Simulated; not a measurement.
# TaAl3, PBE0: a self-consistent calculation at fixed positions

Program: an electronic-structure code (development build), plane waves with its own PAW datasets. The cell is strained, with displaced atoms. It was generated, and needn't be a real material.

## Input

Lengths are in Å, energies in eV and positions fractional. Keys for the starting density, mixing and convergence are left out.

```yaml
crystal:
  lattice:
    - [0.004551, 3.81118, -0.035869]
    - [3.801176, 0.004551, 0.091813]
    - [1.800798, 1.94774, -4.157954]
  atoms:
    - { symbol: Ta, position: [0.516541, 0.493798, 0.992174] }
    - { symbol: Al, position: [0.019377, 0.959061, 0.987774] }
    - { symbol: Al, position: [0.828384, 0.278914, 0.462781] }
    - { symbol: Al, position: [0.231124, 0.753363, 0.512547] }
kpoints:
  mp_grid: { grid: [3, 3, 3], shift: [0, 0, 0] }
magnetization:
  spin_polarized: false
scf:
  occupations: { method: fermi_dirac }
hamiltonian:
  pseudopotentials: { kind: paw }
  xc: pbe0
basis:
  ecutwfc: 420
```

## Result

The hybrid ran on the mesh above. Its free energy and density were then corrected to a 5×5×4 mesh, by adding the change that a PBE run showed between the two meshes.

- Free energy: -11545.3327 eV per cell, -2886.3332 eV per atom (its zero depends on the PAW datasets)
- Valence electrons: 22
- k-points at the start of the run: 14
- Spin: not polarised

Electrons near each atom are the smooth valence density's integral over a sphere (radii in Å: Ta 1.40, Al 1.40). The spheres may overlap, only waves up to 11 Å⁻¹ are summed, and the values aren't ionic charges.

| Atom | Electrons |
|---|---|
| Ta 1 | 11.42 |
| Al 2 | 2.52 |
| Al 3 | 2.50 |
| Al 4 | 2.50 |

Long-wave Fourier components of the smooth valence density, as its integral over the cell times exp(-iG·r), in electrons:

| h k l | d, Å | Re | Im |
|---|---|---|---|
| 0 0 1 | 4.182 | 7.65 | 0.33 |
| 0 1 0 | 3.523 | -7.14 | -0.01 |
| 1 0 1 | 3.493 | -7.21 | 0.42 |
| 1 0 0 | 3.443 | -6.24 | 0.57 |
| 0 1 1 | 3.397 | -6.89 | -0.35 |
| 1 1 1 | 2.694 | 5.44 | 0.13 |
| 1 -1 0 | 2.686 | 5.33 | -0.89 |
| 1 -1 1 | 2.311 | 4.51 | -0.42 |
| 0 1 -1 | 2.301 | -4.27 | 0.06 |
| 1 1 0 | 2.287 | 4.33 | -0.29 |
| 1 0 2 | 2.271 | -4.19 | 0.03 |
| 1 1 2 | 2.244 | 4.14 | 0.14 |
| 1 0 -1 | 2.230 | -4.01 | 0.63 |
| 1 -1 -1 | 2.212 | 3.83 | -0.73 |

This state isn't known to be the ground state.
